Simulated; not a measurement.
# Ce4Hg4, PBE +U: a self-consistent calculation at fixed positions

Program: an electronic-structure code (development build), plane waves with its own PAW datasets. The cell is a slab in vacuum. It was generated, and needn't be a real material.

## Input

Lengths are in Å, energies in eV and positions fractional. Keys for the starting density, mixing and convergence are left out.

```yaml
crystal:
  lattice:
    - [8.284067, 0.0, 0.0]
    - [0.09405, 3.714549, 0.0]
    - [0.0, 0.0, 23.02981278]
  atoms:
    - { symbol: Ce, position: [0.109775, 0.999816, 0.3690868] }
    - { symbol: Ce, position: [0.474499, 0.022444, 0.44848694] }
    - { symbol: Ce, position: [0.896921, 0.014773, 0.52170109] }
    - { symbol: Ce, position: [0.240959, 0.004039, 0.60550833] }
    - { symbol: Hg, position: [0.780483, 0.510777, 0.41178264] }
    - { symbol: Hg, position: [0.165913, 0.519843, 0.48230574] }
    - { symbol: Hg, position: [0.552923, 0.497628, 0.56000986] }
    - { symbol: Hg, position: [0.944671, 0.514245, 0.6309132] }
kpoints:
  mp_grid: { grid: [2, 5, 1], shift: [0.0, 0.5, 0.0] }
magnetization:
  spin_polarized: true
scf:
  occupations: { method: fermi_dirac, width: 0.027 }
hamiltonian:
  pseudopotentials: { kind: paw }
  xc: pbe
  hubbard:
    projectors: atomic
    sites: [{ species: Ce, l: f, u: 6.15, j: 1.0 }]
efield:
  axis: 3
  dipole_correction: true
  amplitude: -0.075
basis:
  ecutwfc: 420
```

## Result

- Free energy: -81552.7542 eV per cell, -10194.0943 eV per atom (its zero depends on the PAW datasets)
- Energy extrapolated to zero smearing: -81552.7469 eV per cell
- Valence electrons: 128
- k-points at the start of the run: 6
- Spin: collinear
- Total spin moment of the cell: about 6.0 μB

Electrons near each atom are the smooth valence density's integral over a sphere (radii in Å: Ce 1.40, Hg 1.40). The spheres may overlap, only waves up to 11 Å⁻¹ are summed, and the values aren't ionic charges. The spin moments are the program's own, from other spheres that don't overlap.

| Atom | Electrons | Spin moment, μB |
|---|---|---|
| Ce 1 | 9.29 | 1.22 |
| Ce 2 | 9.31 | 1.19 |
| Ce 3 | 9.37 | 1.14 |
| Ce 4 | 9.31 | 1.22 |
| Hg 5 | 18.60 | 0.02 |
| Hg 6 | 18.74 | 0.01 |
| Hg 7 | 18.58 | 0.02 |
| Hg 8 | 18.61 | 0.03 |

Long-wave Fourier components of the smooth valence density, as its integral over the cell times exp(-iG·r), in electrons:

| h k l | d, Å | Re | Im |
|---|---|---|---|
| 0 0 1 | 23.030 | -109 | 5.70 |
| 0 0 2 | 11.515 | 61.6 | -6.89 |
| 1 0 0 | 8.281 | 19.4 | 2.51 |
| 1 0 1 | 7.793 | -11.1 | 0.82 |
| 1 0 -1 | 7.793 | -13.3 | -4.11 |
| 0 0 3 | 7.677 | -12.3 | 2.32 |
| 1 0 2 | 6.723 | -6.71 | -2.31 |
| 1 0 -2 | 6.723 | -0.83 | -0.06 |
| 0 0 4 | 5.758 | -17.6 | 5.04 |
| 1 0 3 | 5.630 | 20.1 | 1.34 |
| 1 0 -3 | 5.630 | 11.2 | 10.8 |
| 1 0 4 | 4.727 | -16.8 | 0.06 |
| 1 0 -4 | 4.727 | -10.8 | -24.2 |
| 0 0 5 | 4.606 | 21.9 | -10.1 |

This state isn't known to be the ground state. An open f shell has many self-consistent states, and a run often ends in a higher one.
